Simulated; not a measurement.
# GdSi2Ag2, a composed functional: a self-consistent calculation at fixed positions

Program: an electronic-structure code (development build), plane waves with its own PAW datasets. The cell is a slab in vacuum. It was generated, and needn't be a real material.

## Input

Lengths are in Å, energies in eV and positions fractional. Keys for the starting density, mixing and convergence are left out.

```yaml
crystal:
  lattice:
    - [4.226878, 0.0, 0.0]
    - [1.669566, -5.617596, 0.0]
    - [0.0, 0.0, 11.596317]
  atoms:
    - { symbol: Gd, position: [0.943333, 0.101119, 0.168762] }
    - { symbol: Si, position: [0.298706, 0.428453, 0.311478] }
    - { symbol: Si, position: [0.622903, 0.818748, 0.019816] }
    - { symbol: Ag, position: [0.693954, 0.634599, 0.251269] }
    - { symbol: Ag, position: [0.21535, 0.59118, 0.083082] }
kpoints:
  mp_grid: { grid: [5, 3, 1], shift: [0.5, 0.0, 0.0] }
magnetization:
  spin_polarized: false
scf:
  occupations: { method: fermi_dirac }
  lower_state_search: standard
hamiltonian:
  pseudopotentials: { kind: paw }
  xc: { exchange: r2scan, correlation: pbe }
basis:
  ecutwfc: 500
```

## Result

- Free energy: -25819.0784 eV per cell, -5163.8157 eV per atom (its zero depends on the PAW datasets)
- Energy extrapolated to zero smearing: -25818.9613 eV per cell
- Valence electrons: 64
- k-points at the start of the run: 8
- Spin: not polarised

Electrons near each atom are the smooth valence density's integral over a sphere (radii in Å: Gd 1.40, Si 1.40, Ag 1.40). The spheres may overlap, only waves up to 11 Å⁻¹ are summed, and the values aren't ionic charges.

| Atom | Electrons |
|---|---|
| Gd 1 | 15.73 |
| Si 2 | 3.06 |
| Si 3 | 3.01 |
| Ag 4 | 18.15 |
| Ag 5 | 18.12 |

Long-wave Fourier components of the smooth valence density, as its integral over the cell times exp(-iG·r), in electrons:

| h k l | d, Å | Re | Im |
|---|---|---|---|
| 0 0 1 | 11.596 | 26.4 | -46.4 |
| 0 0 2 | 5.798 | -15.5 | -25.9 |
| 0 1 0 | 5.618 | -14.6 | 14.1 |
| 0 1 1 | 5.056 | 4.24 | 15.7 |
| 0 1 -1 | 5.056 | -12.5 | -3.39 |
| 1 0 0 | 4.052 | 8.08 | 3.40 |
| 0 1 2 | 4.035 | 1.75 | -0.33 |
| 0 1 -2 | 4.035 | -1.05 | -0.94 |
| 0 0 3 | 3.865 | -8.95 | 0.55 |
| 1 1 0 | 3.847 | 8.20 | -1.44 |
| 1 0 1 | 3.825 | 16.3 | -14.5 |
| 1 0 -1 | 3.825 | -1.58 | -2.52 |
| 1 1 1 | 3.651 | 1.25 | 3.61 |
| 1 1 -1 | 3.651 | 16.0 | 14.3 |

This state isn't known to be the ground state.
